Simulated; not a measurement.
# CsP3Hg4, HSE06: a self-consistent calculation at fixed positions

Program: an electronic-structure code (development build), plane waves with its own PAW datasets. The cell is a known structure type with other elements put in, then strained and with its atoms displaced. It was generated, and needn't be a real material.

## Input

Lengths are in Å, energies in eV and positions fractional. Keys for the starting density, mixing and convergence are left out.

```yaml
crystal:
  lattice:
    - [4.407724, -0.005244, -0.006605]
    - [-0.005244, 4.399089, 0.002328]
    - [-0.016705, 0.005887, 11.147274]
  atoms:
    - { symbol: Cs, position: [0.991273, 0.044032, 0.502378] }
    - { symbol: P, position: [0.558606, 0.537979, 0.269029] }
    - { symbol: P, position: [0.528267, 0.5137, 0.714625] }
    - { symbol: P, position: [0.998213, 0.974132, 0.024092] }
    - { symbol: Hg, position: [0.992395, 0.485396, 0.159932] }
    - { symbol: Hg, position: [0.486229, 0.006871, 0.169879] }
    - { symbol: Hg, position: [0.997578, 0.466388, 0.833518] }
    - { symbol: Hg, position: [0.521203, 0.990956, 0.863559] }
kpoints:
  mp_grid: { grid: [3, 3, 1], shift: [0, 0, 0] }
magnetization:
  spin_polarized: false
scf:
  occupations: { method: fermi_dirac }
hamiltonian:
  pseudopotentials: { kind: paw }
  xc: hse06
basis:
  ecutwfc: 420
```

## Result

The hybrid ran on the mesh above. Its free energy and density were then corrected to a 4×4×2 mesh, by adding the change that a PBE run showed between the two meshes.

- Free energy: -63209.5221 eV per cell, -7901.1903 eV per atom (its zero depends on the PAW datasets)
- Valence electrons: 104
- k-points at the start of the run: 5
- Spin: not polarised

Electrons near each atom are the smooth valence density's integral over a sphere (radii in Å: Cs 1.40, P 1.39, Hg 1.40). The spheres may overlap, only waves up to 11 Å⁻¹ are summed, and the values aren't ionic charges.

| Atom | Electrons |
|---|---|
| Cs 1 | 6.68 |
| P 2 | 4.78 |
| P 3 | 4.38 |
| P 4 | 4.45 |
| Hg 5 | 18.79 |
| Hg 6 | 18.75 |
| Hg 7 | 18.59 |
| Hg 8 | 18.54 |

Long-wave Fourier components of the smooth valence density, as its integral over the cell times exp(-iG·r), in electrons:

| h k l | d, Å | Re | Im |
|---|---|---|---|
| 0 0 1 | 11.147 | 36.7 | -2.55 |
| 0 0 2 | 5.574 | -24.8 | -0.17 |
| 1 0 0 | 4.408 | 2.27 | 3.80 |
| 0 1 0 | 4.399 | 2.11 | -4.39 |
| 1 0 -1 | 4.103 | -0.54 | -1.06 |
| 1 0 1 | 4.095 | -3.96 | 2.44 |
| 0 1 1 | 4.093 | 1.95 | -2.71 |
| 0 1 -1 | 4.090 | 0.14 | 1.77 |
| 0 0 3 | 3.716 | -54.7 | 6.35 |
| 1 0 -2 | 3.462 | 9.22 | 1.86 |
| 0 1 2 | 3.455 | 13.5 | 3.19 |
| 1 0 2 | 3.452 | 4.33 | -3.76 |
| 0 1 -2 | 3.451 | 13.2 | -1.57 |
| 1 -1 0 | 3.117 | -42.0 | 4.15 |

This state isn't known to be the ground state.
